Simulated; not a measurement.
# O5Bi2Ag2, a composed functional: a self-consistent calculation at fixed positions

Program: an electronic-structure code (development build), plane waves with its own PAW datasets. The cell is a crystal's, with a point defect. It was generated, and needn't be a real material.

## Input

Lengths are in Å, energies in eV and positions fractional. Keys for the starting density, mixing and convergence are left out.

```yaml
crystal:
  lattice:
    - [5.457146, 0.054077, -0.085]
    - [-2.681741, 4.666221, 0.043721]
    - [-0.112178, -3.127494, 5.192045]
  atoms:
    - { symbol: O, position: [0.540287, 0.472841, 0.770528] }
    - { symbol: O, position: [0.302292, 0.846138, 0.783252] }
    - { symbol: O, position: [0.946141, 0.251599, 0.784471] }
    - { symbol: O, position: [0.460424, 0.513248, 0.208803] }
    - { symbol: O, position: [0.702488, 0.151631, 0.220953] }
    - { symbol: Bi, position: [0.335227, 0.682172, 0.024501] }
    - { symbol: Bi, position: [0.658246, 0.311317, 0.979273] }
    - { symbol: Ag, position: [0.128118, 0.261451, 0.38934] }
    - { symbol: Ag, position: [0.866337, 0.744232, 0.605785] }
kpoints:
  mp_grid: { grid: [4, 5, 4], shift: [0.5, 0.0, 0.5] }
magnetization:
  spin_polarized: false
scf:
  occupations: { method: fermi_dirac }
  lower_state_search: "off"
hamiltonian:
  pseudopotentials: { kind: paw }
  xc: { exchange: r2scan, correlation: pbe }
total_charge: -1
basis:
  ecutwfc: 500
```

## Result

- Free energy: -42848.0747 eV per cell, -4760.8972 eV per atom (its zero depends on the PAW datasets)
- Energy extrapolated to zero smearing: -42848.0388 eV per cell
- Valence electrons: 99
- k-points at the start of the run: 40
- Spin: not polarised

Electrons near each atom are the smooth valence density's integral over a sphere (radii in Å: O 0.95, Bi 1.40, Ag 1.40). The spheres may overlap, only waves up to 11 Å⁻¹ are summed, and the values aren't ionic charges.

| Atom | Electrons |
|---|---|
| O 1 | 5.78 |
| O 2 | 5.86 |
| O 3 | 5.85 |
| O 4 | 5.85 |
| O 5 | 5.85 |
| Bi 6 | 13.47 |
| Bi 7 | 13.46 |
| Ag 8 | 18.00 |
| Ag 9 | 18.05 |

Long-wave Fourier components of the smooth valence density, as its integral over the cell times exp(-iG·r), in electrons:

| h k l | d, Å | Re | Im |
|---|---|---|---|
| 0 0 1 | 5.191 | 2.92 | 4.76 |
| 1 0 0 | 4.516 | 1.40 | 2.01 |
| 1 -1 0 | 4.512 | 7.24 | 5.49 |
| 0 1 -1 | 4.492 | 10.8 | -1.86 |
| 1 0 -1 | 4.109 | -17.1 | -4.77 |
| 0 1 0 | 4.021 | -13.9 | -5.64 |
| 1 -1 1 | 3.961 | -10.1 | -0.61 |
| 1 -1 -1 | 3.033 | -38.3 | 1.88 |
| 0 1 -2 | 2.995 | -31.0 | 4.07 |
| 1 0 1 | 2.974 | -31.5 | 3.10 |
| 1 1 -1 | 2.737 | 29.1 | -1.92 |
| 2 -1 0 | 2.727 | 28.3 | 5.16 |
| 1 -2 1 | 2.691 | 26.0 | -2.44 |
| 1 0 -2 | 2.638 | -12.2 | -3.88 |

This state isn't known to be the ground state.
